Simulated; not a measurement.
# Br2O2Tb2, a composed functional: a self-consistent calculation at fixed positions

Program: an electronic-structure code (development build), plane waves with its own PAW datasets. The cell is a known structure type with other elements put in, at an estimated volume. It was generated, and needn't be a real material.

## Input

Lengths are in Å, energies in eV and positions fractional. Keys for the starting density, mixing and convergence are left out.

```yaml
crystal:
  lattice:
    - [3.902872, 0.0, 0.0]
    - [0.0, 3.902872, 0.0]
    - [0.0, 0.0, 7.819594]
  atoms:
    - { symbol: Br, position: [0.5, 0.0, 0.655], spin: 0.0 }
    - { symbol: Br, position: [0.0, 0.5, 0.345], spin: 0.0 }
    - { symbol: O, position: [0.0, 0.0, 0.0], spin: 0.0 }
    - { symbol: O, position: [0.5, 0.5, 0.0], spin: 0.0 }
    - { symbol: Tb, position: [0.5, 0.0, 0.1464], spin: 6.0 }
    - { symbol: Tb, position: [0.0, 0.5, 0.8536], spin: -6.0 }
kpoints:
  mp_grid: { grid: [5, 5, 3], shift: [0, 0, 0] }
magnetization:
  spin_polarized: true
scf:
  occupations: { method: fermi_dirac }
hamiltonian:
  pseudopotentials: { kind: paw }
  xc: { preset: r2scan0, exx: 0.241 }
basis:
  ecutwfc: 500
```

## Result

- Free energy: -26644.1183 eV per cell, -4440.6864 eV per atom (its zero depends on the PAW datasets)
- Energy extrapolated to zero smearing: -26644.1183 eV per cell
- Valence electrons: 64
- k-points at the start of the run: 12
- Spin: collinear
- Total spin moment of the cell: about 0.0 μB

Electrons near each atom are the smooth valence density's integral over a sphere (radii in Å: Br 1.40, O 0.95, Tb 1.40). The spheres may overlap, only waves up to 11 Å⁻¹ are summed, and the values aren't ionic charges. The spin moments are the program's own, from other spheres that don't overlap.

| Atom | Electrons | Spin moment, μB |
|---|---|---|
| Br 1 | 6.17 | 0.01 |
| Br 2 | 6.17 | -0.01 |
| O 3 | 5.82 | 0.00 |
| O 4 | 5.82 | 0.00 |
| Tb 5 | 16.72 | 5.93 |
| Tb 6 | 16.72 | -5.93 |

Long-wave Fourier components of the smooth valence density, as its integral over the cell times exp(-iG·r), in electrons:

| h k l | d, Å | Re | Im |
|---|---|---|---|
| 0 0 1 | 7.820 | 25.6 | 0.00 |
| 0 0 2 | 3.910 | 0.24 | 0.00 |
| 0 1 1 | 3.492 | 0.00 | -14.1 |
| 0 1 -1 | 3.492 | 0.00 | 14.1 |
| 1 0 1 | 3.492 | 0.00 | 14.1 |
| 1 0 -1 | 3.492 | 0.00 | -14.1 |
| 0 1 2 | 2.762 | 0.00 | -25.3 |
| 0 1 -2 | 2.762 | 0.00 | 25.3 |
| 1 0 2 | 2.762 | 0.00 | 25.3 |
| 1 0 -2 | 2.762 | 0.00 | -25.3 |
| 1 1 0 | 2.760 | -17.6 | 0.00 |
| 1 -1 0 | 2.760 | -17.6 | 0.00 |
| 0 0 3 | 2.607 | -6.74 | 0.00 |
| 1 1 1 | 2.602 | -1.73 | 0.00 |

This state isn't known to be the ground state. A hybrid can settle in a wrong state on a partly filled d or f shell, so these values are doubtful.
